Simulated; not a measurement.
# Cr2Se2, r2SCAN: a self-consistent calculation at fixed positions

Program: an electronic-structure code (development build), plane waves with its own PAW datasets. The cell is a crystal's, with a point defect. It was generated, and needn't be a real material.

## Input

Lengths are in Å, energies in eV and positions fractional. Keys for the starting density, mixing and convergence are left out.

```yaml
crystal:
  lattice:
    - [3.712114, 0.000966, 0.033159]
    - [-1.85522, 3.249038, -0.088349]
    - [0.054175, -0.135399, 5.937116]
  atoms:
    - { symbol: Cr, position: [0.014857, 0.000291, 0.969826] }
    - { symbol: Se, position: [0.002711, 0.017124, 0.534761] }
    - { symbol: Cr, position: [0.221542, 0.60199, 0.253855] }
    - { symbol: Se, position: [0.643254, 0.294364, 0.78007] }
kpoints:
  mp_grid: { grid: [6, 6, 3], shift: [0.5, 0.5, 0.5] }
magnetization:
  spin_polarized: false
scf:
  occupations: { method: fermi_dirac }
  lower_state_search: "off"
hamiltonian:
  pseudopotentials: { kind: paw }
  xc: r2scan
basis:
  ecutwfc: 500
```

## Result

- Free energy: -17717.0367 eV per cell, -4429.2592 eV per atom (its zero depends on the PAW datasets)
- Energy extrapolated to zero smearing: -17716.9338 eV per cell
- Valence electrons: 60
- k-points at the start of the run: 54
- Spin: not polarised

Electrons near each atom are the smooth valence density's integral over a sphere (radii in Å: Cr 1.40, Se 1.40). The spheres may overlap, only waves up to 11 Å⁻¹ are summed, and the values aren't ionic charges.

| Atom | Electrons |
|---|---|
| Cr 1 | 13.50 |
| Se 2 | 15.23 |
| Cr 3 | 13.02 |
| Se 4 | 15.38 |

Long-wave Fourier components of the smooth valence density, as the integral over the cell of the density times exp(-iG·r), in electrons:

| h k l | d, Å | Re | Im |
|---|---|---|---|
| 0 0 1 | 5.932 | 0.70 | 6.98 |
| 0 1 0 | 3.247 | 10.1 | -6.39 |
| 1 0 0 | 3.224 | 15.8 | -1.86 |
| 1 -1 0 | 3.221 | 7.32 | -2.47 |
| 0 0 2 | 2.966 | -0.78 | 3.29 |
| 0 1 -1 | 2.904 | -17.4 | -9.43 |
| 1 -1 1 | 2.877 | 12.2 | 1.04 |
| 1 0 -1 | 2.841 | 14.0 | 5.17 |
| 1 0 1 | 2.825 | -19.3 | -3.02 |
| 0 1 1 | 2.796 | 13.6 | 7.23 |
| 1 -1 -1 | 2.787 | -16.6 | -7.88 |
| 0 1 -2 | 2.240 | 20.3 | 4.50 |
| 1 -1 2 | 2.224 | 27.5 | -1.43 |
| 1 0 -2 | 2.190 | 19.9 | 2.99 |

This state isn't known to be the ground state. Spin polarisation was switched off, and a magnetic state may lie much lower.
